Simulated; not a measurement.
# Fe2Rb2S4, PBE: a self-consistent calculation at fixed positions

Program: an electronic-structure code (development build), plane waves with its own PAW datasets. The cell is strained, with displaced atoms. It was generated, and needn't be a real material.

## Input

Lengths are in Å, energies in eV and positions fractional. Keys for the starting density, mixing and convergence are left out.

```yaml
crystal:
  lattice:
    - [3.611182, 6.130737, -0.20538]
    - [3.508843, -6.067693, -0.025276]
    - [2.165884, 0.095089, -5.043256]
  atoms:
    - { symbol: Fe, position: [0.017157, 0.023111, 0.744806] }
    - { symbol: Fe, position: [0.998337, 0.000744, 0.263751] }
    - { symbol: Rb, position: [0.372822, 0.665197, 0.721176] }
    - { symbol: Rb, position: [0.653267, 0.37811, 0.257402] }
    - { symbol: S, position: [0.312435, 0.105097, 0.893893] }
    - { symbol: S, position: [0.915594, 0.688277, 0.601647] }
    - { symbol: S, position: [0.703065, 0.843215, 0.095817] }
    - { symbol: S, position: [0.04751, 0.277868, 0.429871] }
kpoints:
  mp_grid: { grid: [3, 3, 4], shift: [0.0, 0.0, 0.5] }
magnetization:
  spin_polarized: false
scf:
  occupations: { method: methfessel_paxton, width: 0.0348 }
  lower_state_search: "off"
hamiltonian:
  pseudopotentials: { kind: paw }
  xc: pbe
basis:
  ecutwfc: 420
```

## Result

- Free energy: -19108.5967 eV per cell, -2388.5746 eV per atom (its zero depends on the PAW datasets)
- Energy extrapolated to zero smearing: -19108.5965 eV per cell
- Valence electrons: 74
- k-points at the start of the run: 18
- Spin: not polarised

Electrons near each atom are the smooth valence density's integral over a sphere (radii in Å: Fe 1.40, Rb 1.40, S 1.32). The spheres may overlap, only waves up to 11 Å⁻¹ are summed, and the values aren't ionic charges.

| Atom | Electrons |
|---|---|
| Fe 1 | 16.04 |
| Fe 2 | 15.81 |
| Rb 3 | 7.45 |
| Rb 4 | 7.48 |
| S 5 | 5.27 |
| S 6 | 5.23 |
| S 7 | 5.38 |
| S 8 | 5.40 |

Long-wave Fourier components of the smooth valence density, as its integral over the cell times exp(-iG·r), in electrons:

| h k l | d, Å | Re | Im |
|---|---|---|---|
| 1 -1 0 | 6.096 | 31.9 | -0.43 |
| 1 0 0 | 5.711 | 25.4 | 0.54 |
| 0 1 0 | 5.694 | 23.9 | -0.15 |
| 0 0 1 | 4.969 | -3.54 | 0.97 |
| 1 0 1 | 4.781 | 4.33 | -0.33 |
| 0 1 1 | 4.669 | -2.30 | 2.13 |
| 1 -1 1 | 3.908 | -2.60 | -2.65 |
| 1 -1 -1 | 3.797 | 3.83 | -0.40 |
| 1 1 1 | 3.456 | -1.49 | -0.47 |
| 2 -1 0 | 3.444 | 30.1 | 1.33 |
| 1 -2 0 | 3.433 | 32.0 | 2.59 |
| 2 -1 1 | 3.237 | -1.20 | 1.06 |
| 1 1 0 | 3.226 | 23.2 | -6.28 |
| 0 1 -1 | 3.214 | 9.34 | -0.45 |

This state isn't known to be the ground state.
